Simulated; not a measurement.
# Au2Cr2S4Sr2N, a composed functional: a self-consistent calculation at fixed positions

Program: an electronic-structure code (development build), plane waves with its own PAW datasets. The cell is a stack of two films. It was generated, and needn't be a real material.

## Input

Lengths are in Å, energies in eV and positions fractional. Keys for the starting density, mixing and convergence are left out.

```yaml
crystal:
  lattice:
    - [3.614717, -0.034936, 0.007801]
    - [0.069019, -6.999611, 0.01042]
    - [0.020514, -0.013868, 9.399323]
  atoms:
    - { symbol: Au, position: [0.773691, 0.28811, 0.161767] }
    - { symbol: Au, position: [0.28945, 0.40612, 0.462356] }
    - { symbol: Cr, position: [0.29663, 0.789646, 0.150251], spin: 3.0 }
    - { symbol: Cr, position: [0.784238, 0.900521, 0.459726], spin: -3.0 }
    - { symbol: S, position: [0.755373, 0.58215, 0.084853] }
    - { symbol: S, position: [0.219428, 0.691781, 0.389647] }
    - { symbol: S, position: [0.737362, 0.008223, 0.21743] }
    - { symbol: S, position: [0.26274, 0.107456, 0.53043] }
    - { symbol: Sr, position: [0.487867, 0.337825, 0.880684] }
    - { symbol: Sr, position: [0.046505, 0.753322, 0.889346] }
    - { symbol: "N", position: [0.989299, 0.461605, 0.70287] }
kpoints:
  mp_grid: { grid: [5, 3, 2], shift: [0.5, 0.0, 0.0] }
magnetization:
  spin_polarized: true
scf:
  occupations: { method: gaussian, width: 0.0123 }
hamiltonian:
  pseudopotentials: { kind: paw }
  xc: { exchange: r2scan, correlation: pbe }
basis:
  ecutwfc: 500
```

## Result

- Free energy: -44206.5691 eV per cell, -4018.7790 eV per atom (its zero depends on the PAW datasets)
- Energy extrapolated to zero smearing: -44206.5691 eV per cell
- Valence electrons: 115
- k-points at the start of the run: 16
- Spin: collinear
- Total spin moment of the cell: about 1.0 μB

Electrons near each atom are the smooth valence density's integral over a sphere (radii in Å: Au 1.40, Cr 1.40, S 1.32, Sr 1.40, N 1.02). The spheres may overlap, only waves up to 11 Å⁻¹ are summed, and the values aren't ionic charges. The spin moments are the program's own, from other spheres that don't overlap.

| Atom | Electrons | Spin moment, μB |
|---|---|---|
| Au 1 | 18.38 | -0.01 |
| Au 2 | 18.16 | 0.05 |
| Cr 3 | 13.49 | 2.90 |
| Cr 4 | 13.30 | -2.89 |
| S 5 | 5.92 | -0.01 |
| S 6 | 5.86 | 0.06 |
| S 7 | 5.95 | -0.01 |
| S 8 | 5.60 | 0.08 |
| Sr 9 | 8.14 | 0.00 |
| Sr 10 | 8.28 | 0.02 |
| N 11 | 4.48 | 0.85 |

Long-wave Fourier components of the smooth valence density, as its integral over the cell times exp(-iG·r), in electrons:

| h k l | d, Å | Re | Im |
|---|---|---|---|
| 0 0 1 | 9.399 | -5.02 | -27.8 |
| 0 1 0 | 6.999 | -11.0 | -2.54 |
| 0 1 1 | 5.621 | -2.28 | -2.75 |
| 0 1 -1 | 5.606 | -3.87 | 9.71 |
| 0 0 2 | 4.700 | 14.5 | -4.01 |
| 0 1 2 | 3.907 | -7.31 | -0.14 |
| 0 1 -2 | 3.896 | 4.55 | 5.21 |
| 1 0 0 | 3.614 | 1.89 | -1.32 |
| 0 2 0 | 3.499 | -13.6 | 31.1 |
| 1 0 1 | 3.378 | 5.83 | 15.2 |
| 1 0 -1 | 3.369 | -7.73 | 6.90 |
| 0 2 1 | 3.283 | -15.6 | 1.61 |
| 0 2 -1 | 3.276 | -29.0 | -20.1 |
| 1 1 0 | 3.237 | 11.1 | 18.8 |

This state isn't known to be the ground state.
